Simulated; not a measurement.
# Cd4Pd4Eu4, a composed functional: a self-consistent calculation at fixed positions

Program: an electronic-structure code (development build), plane waves with its own PAW datasets. The cell is disordered. It was generated, and needn't be a real material.

## Input

Lengths are in Å, energies in eV and positions fractional. Keys for the starting density, mixing and convergence are left out.

```yaml
crystal:
  lattice:
    - [6.775418, 0.386193, 0.95245]
    - [1.175234, 5.682341, -0.282629]
    - [-0.247379, -1.525406, 8.045632]
  atoms:
    - { symbol: Cd, position: [0.087853, 0.074449, 0.372475] }
    - { symbol: Cd, position: [0.034484, 0.578409, 0.508175] }
    - { symbol: Cd, position: [0.519462, 0.228126, 0.030752] }
    - { symbol: Cd, position: [0.264721, 0.695771, 0.084457] }
    - { symbol: Pd, position: [0.70624, 0.913964, 0.722112] }
    - { symbol: Pd, position: [0.829461, 0.326679, 0.668851] }
    - { symbol: Pd, position: [0.689256, 0.080751, 0.349287] }
    - { symbol: Pd, position: [0.047556, 0.386859, 0.169467] }
    - { symbol: Eu, position: [0.379186, 0.350952, 0.684761] }
    - { symbol: Eu, position: [0.130618, 0.96258, 0.801453] }
    - { symbol: Eu, position: [0.56089, 0.639466, 0.414526] }
    - { symbol: Eu, position: [0.716113, 0.687941, 0.021292] }
kpoints:
  mp_grid: { grid: [3, 4, 3], shift: [0.0, 0.0, 0.5] }
magnetization:
  spin_polarized: false
scf:
  occupations: { method: fermi_dirac, width: 0.0236 }
  lower_state_search: "off"
hamiltonian:
  pseudopotentials: { kind: paw }
  xc: { exchange: { rpbe: 0.64, pbe: 0.36 }, correlation: lyp }
basis:
  ecutwfc: 420
```

## Result

- Free energy: -95965.5176 eV per cell, -7997.1265 eV per atom (its zero depends on the PAW datasets)
- Energy extrapolated to zero smearing: -95965.4750 eV per cell
- Valence electrons: 220
- k-points at the start of the run: 19
- Spin: not polarised

Electrons near each atom are the smooth valence density's integral over a sphere (radii in Å: Cd 1.40, Pd 1.40, Eu 1.40). The spheres may overlap, only waves up to 11 Å⁻¹ are summed, and the values aren't ionic charges.

| Atom | Electrons |
|---|---|
| Cd 1 | 18.83 |
| Cd 2 | 18.91 |
| Cd 3 | 18.81 |
| Cd 4 | 18.89 |
| Pd 5 | 17.28 |
| Pd 6 | 17.27 |
| Pd 7 | 17.20 |
| Pd 8 | 17.22 |
| Eu 9 | 14.81 |
| Eu 10 | 14.76 |
| Eu 11 | 14.74 |
| Eu 12 | 14.77 |

Long-wave Fourier components of the smooth valence density, as its integral over the cell times exp(-iG·r), in electrons:

| h k l | d, Å | Re | Im |
|---|---|---|---|
| 0 0 1 | 7.853 | -9.27 | -4.00 |
| 1 0 0 | 6.548 | 9.07 | 10.1 |
| 1 0 1 | 5.493 | -34.2 | -18.4 |
| 0 1 0 | 5.419 | -4.07 | -8.68 |
| 0 1 -1 | 5.157 | -2.96 | 1.22 |
| 1 1 0 | 4.904 | 0.08 | 10.3 |
| 1 0 -1 | 4.666 | -11.2 | -7.96 |
| 1 1 -1 | 4.405 | 10.5 | 7.41 |
| 0 1 1 | 3.986 | 0.36 | 12.9 |
| 1 1 1 | 3.951 | -8.52 | 7.03 |
| 0 0 2 | 3.926 | 4.51 | -15.1 |
| 1 -1 1 | 3.771 | 14.0 | -3.08 |
| 1 -1 0 | 3.697 | -7.13 | 10.9 |
| 0 1 -2 | 3.687 | -24.3 | -20.8 |

A later search on this cell and these settings reached a state 1.5 meV per atom lower, so the state above isn't the ground state.
